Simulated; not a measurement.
# Ir3PrB2, PBE: a self-consistent calculation at fixed positions

Program: an electronic-structure code (development build), plane waves with its own PAW datasets. The cell matches entry 1510724 of the Crystallography Open Database, at 0.977 times its volume per atom.

## Input

Lengths are in Å, energies in eV and positions fractional. Keys for the starting density, mixing and convergence are left out.

```yaml
crystal:
  lattice:
    - [2.734159, 4.7357, 0.0]
    - [-2.734159, 4.7357, 0.0]
    - [0.0, 0.0, 3.079347]
  atoms:
    - { symbol: Ir, position: [0.5, 0.5, 0.5] }
    - { symbol: Ir, position: [0.5, 0.0, 0.5] }
    - { symbol: Ir, position: [0.0, 0.5, 0.5] }
    - { symbol: Pr, position: [0.0, 0.0, 0.0] }
    - { symbol: B, position: [0.3333, 0.3334, 0.0] }
    - { symbol: B, position: [0.6666, 0.6667, 0.0] }
kpoints:
  mp_grid: { grid: [4, 4, 6], shift: [0.0, 0.0, 0.0] }
magnetization:
  spin_polarized: false
scf:
  occupations: { method: fermi_dirac }
  lower_state_search: "off"
hamiltonian:
  pseudopotentials: { kind: paw }
  xc: pbe
basis:
  ecutwfc: 420
```

## Result

- Free energy: -43055.8421 eV per cell, -7175.9737 eV per atom (its zero depends on the PAW datasets)
- Energy extrapolated to zero smearing: -43055.6485 eV per cell
- Valence electrons: 70
- k-points at the start of the run: 28
- Spin: not polarised

Electrons near each atom are the smooth valence density's integral over a sphere (radii in Å: Ir 1.40, Pr 1.40, B 1.15). The spheres may overlap, only waves up to 11 Å⁻¹ are summed, and the values aren't ionic charges.

| Atom | Electrons |
|---|---|
| Ir 1 | 16.37 |
| Ir 2 | 16.37 |
| Ir 3 | 16.37 |
| Pr 4 | 10.58 |
| B 5 | 3.23 |
| B 6 | 3.23 |

Long-wave Fourier components of the smooth valence density, as the integral over the cell of the density times exp(-iG·r), in electrons:

| h k l | d, Å | Re | Im |
|---|---|---|---|
| 0 1 0 | 4.736 | -6.72 | 0.00 |
| 1 0 0 | 4.736 | -6.72 | 0.00 |
| 1 1 0 | 4.736 | -6.72 | 0.00 |
| 0 0 1 | 3.079 | -21.9 | 0.00 |
| 1 -1 0 | 2.734 | -2.06 | 0.00 |
| 1 2 0 | 2.734 | -2.06 | 0.00 |
| 2 1 0 | 2.734 | -2.06 | 0.00 |
| 0 1 1 | 2.582 | 11.7 | 0.00 |
| 0 1 -1 | 2.582 | 11.7 | 0.00 |
| 1 0 1 | 2.582 | 11.7 | 0.00 |
| 1 0 -1 | 2.582 | 11.7 | 0.00 |
| 1 1 1 | 2.582 | 11.7 | 0.00 |
| 1 1 -1 | 2.582 | 11.7 | 0.00 |
| 0 2 0 | 2.368 | 25.2 | 0.00 |

This state isn't known to be the ground state. Spin polarisation was switched off, and a magnetic state may lie much lower.
